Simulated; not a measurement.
# Na4Cd2H2O8, RPBE: a self-consistent calculation at fixed positions

Program: an electronic-structure code (development build), plane waves with its own PAW datasets. The cell is a known structure type with other elements put in, at an estimated volume. It was generated, and needn't be a real material.

## Input

Lengths are in Å, energies in eV and positions fractional. Keys for the starting density, mixing and convergence are left out.

```yaml
crystal:
  lattice:
    - [6.975144, 0.0, 0.0]
    - [0.0, 5.40524, 0.0]
    - [-0.009092, 0.0, 5.206508]
  atoms:
    - { symbol: Na, position: [0.746, 0.695, 0.997] }
    - { symbol: Na, position: [0.246, 0.305, 0.497] }
    - { symbol: Na, position: [0.505, 0.177, 0.997] }
    - { symbol: Na, position: [0.005, 0.823, 0.497] }
    - { symbol: Cd, position: [0.003, 0.192, 0.999] }
    - { symbol: Cd, position: [0.503, 0.808, 0.499] }
    - { symbol: H, position: [0.245, 0.688, 0.0] }
    - { symbol: H, position: [0.745, 0.312, 0.5] }
    - { symbol: O, position: [0.724, 0.601, 0.435] }
    - { symbol: O, position: [0.224, 0.399, 0.935] }
    - { symbol: O, position: [0.556, 0.154, 0.437] }
    - { symbol: O, position: [0.056, 0.846, 0.937] }
    - { symbol: O, position: [0.935, 0.221, 0.359] }
    - { symbol: O, position: [0.435, 0.779, 0.859] }
    - { symbol: O, position: [0.286, 0.689, 0.302] }
    - { symbol: O, position: [0.786, 0.311, 0.802] }
kpoints:
  mp_grid: { grid: [3, 4, 4], shift: [0.5, 0.5, 0.5] }
magnetization:
  spin_polarized: false
scf:
  occupations: { method: fermi_dirac, width: 0.0148 }
  lower_state_search: "off"
hamiltonian:
  pseudopotentials: { kind: paw }
  xc: rpbe
basis:
  ecutwfc: 420
```

## Result

- Free energy: -27050.4743 eV per cell, -1690.6546 eV per atom (its zero depends on the PAW datasets)
- Energy extrapolated to zero smearing: -27050.4677 eV per cell
- Valence electrons: 126
- k-points at the start of the run: 12
- Spin: not polarised

Electrons near each atom are the smooth valence density's integral over a sphere (radii in Å: Na 1.40, Cd 1.40, H 0.66, O 0.95). The spheres may overlap, only waves up to 11 Å⁻¹ are summed, and the values aren't ionic charges.

| Atom | Electrons |
|---|---|
| Na 1 | 8.42 |
| Na 2 | 8.42 |
| Na 3 | 8.42 |
| Na 4 | 8.42 |
| Cd 5 | 19.65 |
| Cd 6 | 19.65 |
| H 7 | 0.45 |
| H 8 | 0.45 |
| O 9 | 5.54 |
| O 10 | 5.54 |
| O 11 | 5.56 |
| O 12 | 5.56 |
| O 13 | 5.55 |
| O 14 | 5.55 |
| O 15 | 5.54 |
| O 16 | 5.54 |

Long-wave Fourier components of the smooth valence density, as its integral over the cell times exp(-iG·r), in electrons:

| h k l | d, Å | Re | Im |
|---|---|---|---|
| 0 1 0 | 5.405 | 8.50 | 0.00 |
| 1 1 0 | 4.272 | -2.51 | -21.3 |
| 1 -1 0 | 4.272 | 2.51 | 21.3 |
| 1 0 -1 | 4.176 | 23.0 | 2.10 |
| 1 0 1 | 4.169 | 20.5 | 0.40 |
| 0 1 1 | 3.750 | 0.49 | -21.1 |
| 0 1 -1 | 3.750 | -0.49 | -21.1 |
| 2 0 0 | 3.488 | 24.3 | -0.82 |
| 1 1 -1 | 3.304 | 4.73 | -0.15 |
| 1 -1 -1 | 3.304 | 4.73 | -0.15 |
| 1 1 1 | 3.301 | 7.99 | -1.31 |
| 1 -1 1 | 3.301 | 7.99 | -1.31 |
| 2 1 0 | 2.930 | 34.7 | -1.68 |
| 2 -1 0 | 2.930 | 34.7 | -1.68 |

This state isn't known to be the ground state.
